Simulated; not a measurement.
# PdO2Ag2, a composed functional: a self-consistent calculation at fixed positions

Program: an electronic-structure code (development build), plane waves with its own PAW datasets. The cell is strained, with displaced atoms. It was generated, and needn't be a real material.

## Input

Lengths are in Å, energies in eV and positions fractional. Keys for the starting density, mixing and convergence are left out.

```yaml
crystal:
  lattice:
    - [0.008364, 3.054809, -0.005772]
    - [4.634862, 0.012666, -0.004365]
    - [2.326355, 1.543233, -5.021994]
  atoms:
    - { symbol: Pd, position: [0.990171, 0.980282, 0.993043], spin: 1.0 }
    - { symbol: O, position: [0.441328, 0.877863, 0.296911] }
    - { symbol: O, position: [0.666214, 0.130783, 0.721242] }
    - { symbol: Ag, position: [0.355764, 0.316656, 0.315481] }
    - { symbol: Ag, position: [0.537515, 0.623023, 0.743148] }
kpoints:
  mp_grid: { grid: [4, 3, 2], shift: [0, 0, 0] }
magnetization:
  spin_polarized: true
scf:
  occupations: { method: fermi_dirac, width: 0.0783 }
hamiltonian:
  pseudopotentials: { kind: paw }
  xc: { preset: r2scan0, exx: 0.063 }
basis:
  ecutwfc: 500
```

## Result

The hybrid ran on the mesh above. Its free energy and density were then corrected to a 6×4×4 mesh, by adding the change that an r2SCAN run showed between the two meshes.

- Free energy: -23325.5693 eV per cell, -4665.1139 eV per atom (its zero depends on the PAW datasets)
- Valence electrons: 68
- k-points at the start of the run: 14
- Spin: collinear, with every site's spin moment under 0.01 μB

Electrons near each atom are the smooth valence density's integral over a sphere (radii in Å: Pd 1.40, O 0.95, Ag 1.40). The spheres may overlap, only waves up to 11 Å⁻¹ are summed, and the values aren't ionic charges.

| Atom | Electrons |
|---|---|
| Pd 1 | 17.50 |
| O 2 | 5.61 |
| O 3 | 5.62 |
| Ag 4 | 17.99 |
| Ag 5 | 17.95 |

Long-wave Fourier components of the smooth valence density, as its integral over the cell times exp(-iG·r), in electrons:

| h k l | d, Å | Re | Im |
|---|---|---|---|
| 0 0 1 | 5.017 | 5.42 | 2.12 |
| 0 1 1 | 4.211 | -1.08 | 1.77 |
| 0 1 0 | 4.205 | 4.15 | -1.71 |
| 1 0 1 | 2.925 | -0.60 | 1.43 |
| 1 0 0 | 2.919 | -14.6 | -3.96 |
| 0 1 2 | 2.715 | 22.7 | -0.29 |
| 0 1 -1 | 2.710 | 23.7 | 8.57 |
| 1 1 1 | 2.557 | 23.2 | 12.6 |
| 1 -1 0 | 2.544 | 22.8 | 4.75 |
| 0 0 2 | 2.508 | -15.2 | 8.77 |
| 0 2 1 | 2.317 | 35.1 | 5.68 |
| 1 1 2 | 2.282 | 2.55 | -0.73 |
| 1 1 0 | 2.274 | 8.94 | 2.19 |
| 1 -1 1 | 2.271 | -0.49 | -0.56 |

This state isn't known to be the ground state.
